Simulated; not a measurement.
# Au2C2Nd, a composed functional: a self-consistent calculation at fixed positions

Program: an electronic-structure code (development build), plane waves with its own PAW datasets. The cell is a slab in vacuum. It was generated, and needn't be a real material.

## Input

Lengths are in Å, energies in eV and positions fractional. Keys for the starting density, mixing and convergence are left out.

```yaml
crystal:
  lattice:
    - [5.4444, 0.0, 0.0]
    - [1.425103, 3.841588, 0.0]
    - [0.0, 0.0, 11.103771]
  atoms:
    - { symbol: Au, position: [0.729261, 0.704213, 0.259407] }
    - { symbol: Au, position: [0.574964, 0.188875, 0.082816] }
    - { symbol: C, position: [0.477009, 0.269494, 0.303709] }
    - { symbol: C, position: [0.805958, 0.643355, 0.056367] }
    - { symbol: Nd, position: [0.157527, 0.913408, 0.172023] }
kpoints:
  mp_grid: { grid: [4, 5, 1], shift: [0.0, 0.5, 0.0] }
magnetization:
  spin_polarized: false
scf:
  occupations: { method: fermi_dirac }
  lower_state_search: "off"
hamiltonian:
  pseudopotentials: { kind: paw }
  xc:
    exchange: { pbe: { weight: 1.0, kappa: 0.562, mu: 0.1341 } }
    correlation: { pbe: { weight: 1.0, beta: 0.0484 } }
basis:
  ecutwfc: 420
```

## Result

- Free energy: -33763.1247 eV per cell, -6752.6249 eV per atom (its zero depends on the PAW datasets)
- Energy extrapolated to zero smearing: -33762.7888 eV per cell
- Valence electrons: 60
- k-points at the start of the run: 11
- Spin: not polarised

Electrons near each atom are the smooth valence density's integral over a sphere (radii in Å: Au 1.40, C 1.06, Nd 1.40). The spheres may overlap, only waves up to 11 Å⁻¹ are summed, and the values aren't ionic charges.

| Atom | Electrons |
|---|---|
| Au 1 | 17.86 |
| Au 2 | 17.87 |
| C 3 | 3.16 |
| C 4 | 3.28 |
| Nd 5 | 11.44 |

Long-wave Fourier components of the smooth valence density, as its integral over the cell times exp(-iG·r), in electrons:

| h k l | d, Å | Re | Im |
|---|---|---|---|
| 0 0 1 | 11.104 | 23.2 | -43.7 |
| 0 0 2 | 5.552 | -14.0 | -21.1 |
| 1 0 0 | 5.104 | -12.7 | 17.0 |
| 1 0 1 | 4.638 | 4.90 | 10.9 |
| 1 0 -1 | 4.638 | -19.1 | -2.37 |
| 0 1 0 | 3.842 | 6.21 | 4.17 |
| 1 1 0 | 3.762 | -6.78 | 6.58 |
| 1 0 2 | 3.758 | -4.18 | 0.04 |
| 1 0 -2 | 3.758 | -4.02 | -8.36 |
| 0 0 3 | 3.701 | -2.17 | -0.30 |
| 0 1 1 | 3.631 | 14.8 | -10.5 |
| 0 1 -1 | 3.631 | -2.22 | -2.97 |
| 1 1 1 | 3.563 | 3.14 | 14.9 |
| 1 1 -1 | 3.563 | 2.10 | 2.28 |

This state isn't known to be the ground state.
